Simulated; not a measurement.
# Li2SbAu, a composed functional: a self-consistent calculation at fixed positions

Program: an electronic-structure code (development build), plane waves with its own PAW datasets. The cell is a known structure type with other elements put in, at an estimated volume, with no exact symmetry. It was generated, and needn't be a real material.

## Input

Lengths are in Å, energies in eV and positions fractional. Keys for the starting density, mixing and convergence are left out.

```yaml
crystal:
  lattice:
    - [-0.06468986, 3.35506943, 3.36727257]
    - [3.30450708, 0.00348647, 3.29909725]
    - [3.37658664, 3.35897367, -0.0685941]
  atoms:
    - { symbol: Li, position: [0.21686, 0.265191, 0.248258] }
    - { symbol: Li, position: [0.493367, 0.454689, 0.499708] }
    - { symbol: Sb, position: [0.055454, 0.985755, 0.954653] }
    - { symbol: Au, position: [0.746378, 0.737873, 0.731995] }
kpoints:
  mp_grid: { grid: [5, 5, 5], shift: [0.0, 0.0, 0.5] }
magnetization:
  spin_polarized: false
scf:
  occupations: { method: fermi_dirac }
  lower_state_search: "off"
hamiltonian:
  pseudopotentials: { kind: paw }
  xc: { exchange: rpw86, correlation: pbe }
basis:
  ecutwfc: 420
```

## Result

- Free energy: -20178.0682 eV per cell, -5044.5171 eV per atom (its zero depends on the PAW datasets)
- Energy extrapolated to zero smearing: -20178.0630 eV per cell
- Valence electrons: 40
- k-points at the start of the run: 63
- Spin: not polarised

Electrons near each atom are the smooth valence density's integral over a sphere (radii in Å: Li 1.40, Sb 1.40, Au 1.40). The spheres may overlap, only waves up to 11 Å⁻¹ are summed, and the values aren't ionic charges.

| Atom | Electrons |
|---|---|
| Li 1 | 2.63 |
| Li 2 | 2.59 |
| Sb 3 | 13.17 |
| Au 4 | 17.83 |

Long-wave Fourier components of the smooth valence density, as the integral over the cell of the density times exp(-iG·r), in electrons:

| h k l | d, Å | Re | Im |
|---|---|---|---|
| 0 0 1 | 3.941 | 6.64 | 15.1 |
| 1 0 0 | 3.935 | 8.17 | 8.39 |
| 1 1 1 | 3.836 | 11.3 | -12.0 |
| 0 1 0 | 3.830 | 7.31 | 12.3 |
| 0 1 1 | 3.371 | -3.64 | 1.89 |
| 1 1 0 | 3.365 | -3.48 | -3.36 |
| 1 0 1 | 3.355 | -2.97 | -2.73 |
| 1 0 -1 | 2.431 | 18.4 | -4.70 |
| 1 1 2 | 2.381 | 18.5 | 5.80 |
| 0 1 -1 | 2.376 | 19.1 | -1.40 |
| 2 1 1 | 2.376 | 18.6 | 1.03 |
| 1 -1 0 | 2.375 | 18.6 | -3.35 |
| 1 2 1 | 2.335 | 18.2 | 4.29 |
| 0 1 2 | 2.056 | 5.59 | -2.22 |

This state isn't known to be the ground state.
